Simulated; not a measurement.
# PrSi2Au2, PBE: a self-consistent calculation at fixed positions

Program: an electronic-structure code (development build), plane waves with its own PAW datasets. The cell is strained, with displaced atoms. It was generated, and needn't be a real material.

## Input

Lengths are in Å, energies in eV and positions fractional. Keys for the starting density, mixing and convergence are left out.

```yaml
crystal:
  lattice:
    - [-0.030325, 4.285409, 0.004274]
    - [4.207848, -0.030325, 0.075392]
    - [1.999493, 2.122482, -5.213989]
  atoms:
    - { symbol: Pr, position: [0.032505, 0.011585, 0.977224] }
    - { symbol: Si, position: [0.358331, 0.379921, 0.268529] }
    - { symbol: Si, position: [0.605395, 0.618138, 0.756702] }
    - { symbol: Au, position: [0.716684, 0.253058, 0.515085] }
    - { symbol: Au, position: [0.276099, 0.738906, 0.517122] }
kpoints:
  mp_grid: { grid: [5, 5, 4], shift: [0.5, 0.0, 0.0] }
magnetization:
  spin_polarized: false
scf:
  occupations: { method: fermi_dirac }
  lower_state_search: "off"
hamiltonian:
  pseudopotentials: { kind: paw }
  xc: pbe
basis:
  ecutwfc: 420
```

## Result

- Free energy: -34506.3504 eV per cell, -6901.2701 eV per atom (its zero depends on the PAW datasets)
- Energy extrapolated to zero smearing: -34506.1147 eV per cell
- Valence electrons: 59
- k-points at the start of the run: 51
- Spin: not polarised

Electrons near each atom are the smooth valence density's integral over a sphere (radii in Å: Pr 1.40, Si 1.40, Au 1.40). The spheres may overlap, only waves up to 11 Å⁻¹ are summed, and the values aren't ionic charges.

| Atom | Electrons |
|---|---|
| Pr 1 | 10.41 |
| Si 2 | 3.58 |
| Si 3 | 3.75 |
| Au 4 | 18.19 |
| Au 5 | 18.21 |

Long-wave Fourier components of the smooth valence density, as its integral over the cell times exp(-iG·r), in electrons:

| h k l | d, Å | Re | Im |
|---|---|---|---|
| 0 0 1 | 5.251 | -22.6 | 4.64 |
| 1 0 0 | 3.971 | -0.48 | -2.04 |
| 1 0 1 | 3.964 | 10.5 | -1.01 |
| 0 1 0 | 3.952 | 3.58 | -0.62 |
| 0 1 1 | 3.858 | 6.14 | 0.64 |
| 1 -1 0 | 3.023 | -15.2 | -0.43 |
| 1 1 1 | 2.980 | -15.5 | 0.59 |
| 0 1 -1 | 2.738 | 6.92 | -0.82 |
| 1 0 -1 | 2.714 | 9.32 | -0.96 |
| 1 0 2 | 2.708 | 1.74 | 1.11 |
| 1 -1 1 | 2.647 | 24.5 | -2.03 |
| 0 1 2 | 2.646 | 4.82 | 0.93 |
| 0 0 2 | 2.626 | 23.0 | -2.60 |
| 1 1 0 | 2.622 | 24.6 | -0.26 |

This state isn't known to be the ground state.
